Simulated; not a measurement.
# Te5Ag4Ti2, PBEsol: a self-consistent calculation at fixed positions

Program: an electronic-structure code (development build), plane waves with its own PAW datasets. The cell is a crystal's, with a point defect. It was generated, and needn't be a real material.

## Input

Lengths are in Å, energies in eV and positions fractional. Keys for the starting density, mixing and convergence are left out.

```yaml
crystal:
  lattice:
    - [-0.013318, 3.995722, 0.018733]
    - [10.042308, -2.030956, -0.034046]
    - [0.757617, -0.035657, -7.194989]
  atoms:
    - { symbol: Te, position: [0.437535, 0.848524, 0.888938] }
    - { symbol: Te, position: [0.580987, 0.181499, 0.12563] }
    - { symbol: Te, position: [0.091092, 0.149898, 0.695966] }
    - { symbol: Te, position: [0.866515, 0.801869, 0.326268] }
    - { symbol: Ag, position: [0.938936, 0.920706, 0.661811] }
    - { symbol: Ag, position: [0.083106, 0.077464, 0.341071] }
    - { symbol: Ag, position: [0.321065, 0.600041, 0.906389] }
    - { symbol: Ag, position: [0.692833, 0.432369, 0.077381] }
    - { symbol: Ti, position: [0.302847, 0.702855, 0.560157] }
    - { symbol: Ti, position: [0.659103, 0.279472, 0.412624] }
    - { symbol: Te, position: [0.25945, 0.481345, 0.288594] }
kpoints:
  mp_grid: { grid: [5, 2, 3], shift: [0.0, 0.0, 0.5] }
magnetization:
  spin_polarized: false
scf:
  occupations: { method: gaussian, width: 0.0928 }
  lower_state_search: "off"
hamiltonian:
  pseudopotentials: { kind: paw }
  xc: pbesol
basis:
  ecutwfc: 420
```

## Result

- Free energy: -69542.8195 eV per cell, -6322.0745 eV per atom (its zero depends on the PAW datasets)
- Energy extrapolated to zero smearing: -69542.8120 eV per cell
- Valence electrons: 180
- k-points at the start of the run: 16
- Spin: not polarised

Electrons near each atom are the smooth valence density's integral over a sphere (radii in Å: Te 1.40, Ag 1.40, Ti 1.40). The spheres may overlap, only waves up to 11 Å⁻¹ are summed, and the values aren't ionic charges.

| Atom | Electrons |
|---|---|
| Te 1 | 14.24 |
| Te 2 | 14.41 |
| Te 3 | 14.25 |
| Te 4 | 14.17 |
| Ag 5 | 18.50 |
| Ag 6 | 18.30 |
| Ag 7 | 18.20 |
| Ag 8 | 18.38 |
| Ti 9 | 10.68 |
| Ti 10 | 10.91 |
| Te 11 | 14.27 |

Long-wave Fourier components of the smooth valence density, as its integral over the cell times exp(-iG·r), in electrons:

| h k l | d, Å | Re | Im |
|---|---|---|---|
| 0 1 0 | 9.978 | 9.18 | 1.97 |
| 0 0 1 | 7.193 | -1.52 | -14.0 |
| 0 1 1 | 6.156 | -55.1 | 17.1 |
| 0 1 -1 | 5.559 | -1.20 | -17.5 |
| 0 2 0 | 4.989 | 2.12 | -4.01 |
| 0 2 1 | 4.322 | 14.0 | -1.76 |
| 1 -1 0 | 3.922 | 16.7 | 6.86 |
| 1 0 0 | 3.913 | 3.37 | -10.1 |
| 0 2 -1 | 3.908 | 10.3 | 5.66 |
| 0 0 2 | 3.596 | -11.7 | 10.3 |
| 0 1 2 | 3.505 | -40.0 | 1.47 |
| 1 -1 -1 | 3.488 | -4.68 | -0.44 |
| 1 0 1 | 3.455 | -18.8 | 8.82 |
| 1 -2 0 | 3.434 | 53.0 | -9.28 |

This state isn't known to be the ground state.
